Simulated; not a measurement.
# N2S2K2Bi2CO5, r2SCAN: a self-consistent calculation at fixed positions

Program: an electronic-structure code (development build), plane waves with its own PAW datasets. The cell is a stack of two films. It was generated, and needn't be a real material.

## Input

Lengths are in Å, energies in eV and positions fractional. Keys for the starting density, mixing and convergence are left out.

```yaml
crystal:
  lattice:
    - [4.003256, -0.02701, 0.01392]
    - [-0.02702, 4.051918, -0.015048]
    - [0.051116, -0.05524, 14.72273]
  atoms:
    - { symbol: "N", position: [0.740467, 0.119359, 0.253336] }
    - { symbol: "N", position: [0.232079, 0.604531, 0.252911] }
    - { symbol: S, position: [0.741861, 0.61266, 0.34477] }
    - { symbol: S, position: [0.236866, 0.120215, 0.16291] }
    - { symbol: K, position: [0.729531, 0.611817, 0.080444] }
    - { symbol: K, position: [0.242177, 0.119339, 0.4309] }
    - { symbol: Bi, position: [0.147761, 0.618359, 0.938483] }
    - { symbol: Bi, position: [0.659253, 0.120134, 0.783175] }
    - { symbol: C, position: [0.155639, 0.62446, 0.655164] }
    - { symbol: O, position: [0.649722, 0.624521, 0.853007] }
    - { symbol: O, position: [0.148843, 0.120747, 0.855635] }
    - { symbol: O, position: [0.438368, 0.636613, 0.683669] }
    - { symbol: O, position: [0.870218, 0.62198, 0.681957] }
    - { symbol: O, position: [0.14692, 0.619803, 0.567667] }
kpoints:
  mp_grid: { grid: [5, 5, 2], shift: [0.5, 0.0, 0.5] }
magnetization:
  spin_polarized: false
scf:
  occupations: { method: cold, width: 0.0154 }
  lower_state_search: "off"
hamiltonian:
  pseudopotentials: { kind: paw }
  xc: r2scan
basis:
  ecutwfc: 500
```

## Result

- Free energy: -33565.6430 eV per cell, -2397.5459 eV per atom (its zero depends on the PAW datasets)
- Energy extrapolated to zero smearing: -33565.6429 eV per cell
- Valence electrons: 104
- k-points at the start of the run: 25
- Spin: not polarised

Electrons near each atom are the smooth valence density's integral over a sphere (radii in Å: N 1.02, S 1.32, K 1.40, Bi 1.40, C 1.06, O 0.95). The spheres may overlap, only waves up to 11 Å⁻¹ are summed, and the values aren't ionic charges.

| Atom | Electrons |
|---|---|
| N 1 | 4.25 |
| N 2 | 4.26 |
| S 3 | 4.94 |
| S 4 | 5.00 |
| K 5 | 7.99 |
| K 6 | 7.84 |
| Bi 7 | 12.74 |
| Bi 8 | 12.65 |
| C 9 | 6.67 |
| O 10 | 5.68 |
| O 11 | 5.69 |
| O 12 | 6.12 |
| O 13 | 6.13 |
| O 14 | 5.92 |

Long-wave Fourier components of the smooth valence density, as its integral over the cell times exp(-iG·r), in electrons:

| h k l | d, Å | Re | Im |
|---|---|---|---|
| 0 0 1 | 14.722 | 10.4 | 18.1 |
| 0 0 2 | 7.361 | -15.0 | 9.16 |
| 0 0 3 | 4.907 | -1.52 | 1.84 |
| 0 1 0 | 4.052 | -13.4 | 12.4 |
| 1 0 0 | 4.003 | 3.90 | -4.35 |
| 0 1 -1 | 3.914 | 3.14 | 6.72 |
| 0 1 1 | 3.899 | -9.06 | -2.51 |
| 1 0 1 | 3.869 | -2.50 | 3.70 |
| 1 0 -1 | 3.856 | 3.66 | 7.07 |
| 0 0 4 | 3.680 | -5.97 | 4.20 |
| 0 1 -2 | 3.561 | -17.5 | -3.13 |
| 0 1 2 | 3.538 | 2.15 | 16.8 |
| 1 0 2 | 3.527 | 12.3 | -16.2 |
| 1 0 -2 | 3.506 | 8.50 | -15.5 |

This state isn't known to be the ground state.
